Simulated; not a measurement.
# Sb3Ti2Cu, a composed functional: a self-consistent calculation at fixed positions

Program: an electronic-structure code (development build), plane waves with its own PAW datasets. The cell is disordered. It was generated, and needn't be a real material.

## Input

Lengths are in Å, energies in eV and positions fractional. Keys for the starting density, mixing and convergence are left out.

```yaml
crystal:
  lattice:
    - [4.717596, -0.223742, -0.367362]
    - [0.178039, 5.138979, -0.071085]
    - [0.08944, -0.431684, 5.97186]
  atoms:
    - { symbol: Sb, position: [0.704992, 0.871161, 0.673592] }
    - { symbol: Sb, position: [0.393132, 0.47036, 0.457087] }
    - { symbol: Ti, position: [0.2143, 0.765423, 0.943579] }
    - { symbol: Ti, position: [0.700861, 0.375207, 0.880372] }
    - { symbol: Sb, position: [0.895158, 0.267342, 0.33442] }
    - { symbol: Cu, position: [0.732191, 0.777542, 0.223416] }
kpoints:
  mp_grid: { grid: [4, 4, 3], shift: [0.5, 0.5, 0.5] }
magnetization:
  spin_polarized: false
scf:
  occupations: { method: fermi_dirac }
  lower_state_search: "off"
hamiltonian:
  pseudopotentials: { kind: paw }
  xc:
    exchange: { pbe: { weight: 1.0, kappa: 0.815, mu: 0.2348 } }
    correlation: pbe
basis:
  ecutwfc: 420
```

## Result

- Free energy: -31130.7707 eV per cell, -5188.4618 eV per atom (its zero depends on the PAW datasets)
- Energy extrapolated to zero smearing: -31130.6477 eV per cell
- Valence electrons: 88
- k-points at the start of the run: 24
- Spin: not polarised

Electrons near each atom are the smooth valence density's integral over a sphere (radii in Å: Sb 1.40, Ti 1.40, Cu 1.40). The spheres may overlap, only waves up to 11 Å⁻¹ are summed, and the values aren't ionic charges.

| Atom | Electrons |
|---|---|
| Sb 1 | 13.28 |
| Sb 2 | 13.28 |
| Ti 3 | 10.52 |
| Ti 4 | 10.68 |
| Sb 5 | 13.27 |
| Cu 6 | 18.52 |

Long-wave Fourier components of the smooth valence density, as its integral over the cell times exp(-iG·r), in electrons:

| h k l | d, Å | Re | Im |
|---|---|---|---|
| 0 0 1 | 5.955 | -4.55 | -9.76 |
| 0 1 0 | 5.123 | -7.96 | 14.2 |
| 1 0 0 | 4.728 | -5.84 | 27.8 |
| 0 1 -1 | 4.061 | 3.94 | 6.32 |
| 1 0 -1 | 3.817 | -3.15 | 6.21 |
| 0 1 1 | 3.728 | 4.26 | 13.3 |
| 1 0 1 | 3.599 | 12.3 | -7.36 |
| 1 -1 0 | 3.504 | 10.5 | 15.1 |
| 1 1 0 | 3.446 | 2.38 | 1.88 |
| 1 1 -1 | 3.124 | 10.6 | -14.9 |
| 1 -1 1 | 3.039 | -4.00 | -28.2 |
| 1 -1 -1 | 3.001 | -22.0 | -5.65 |
| 0 0 2 | 2.978 | -9.59 | 12.2 |
| 1 1 1 | 2.859 | -0.90 | 2.86 |

This state isn't known to be the ground state.
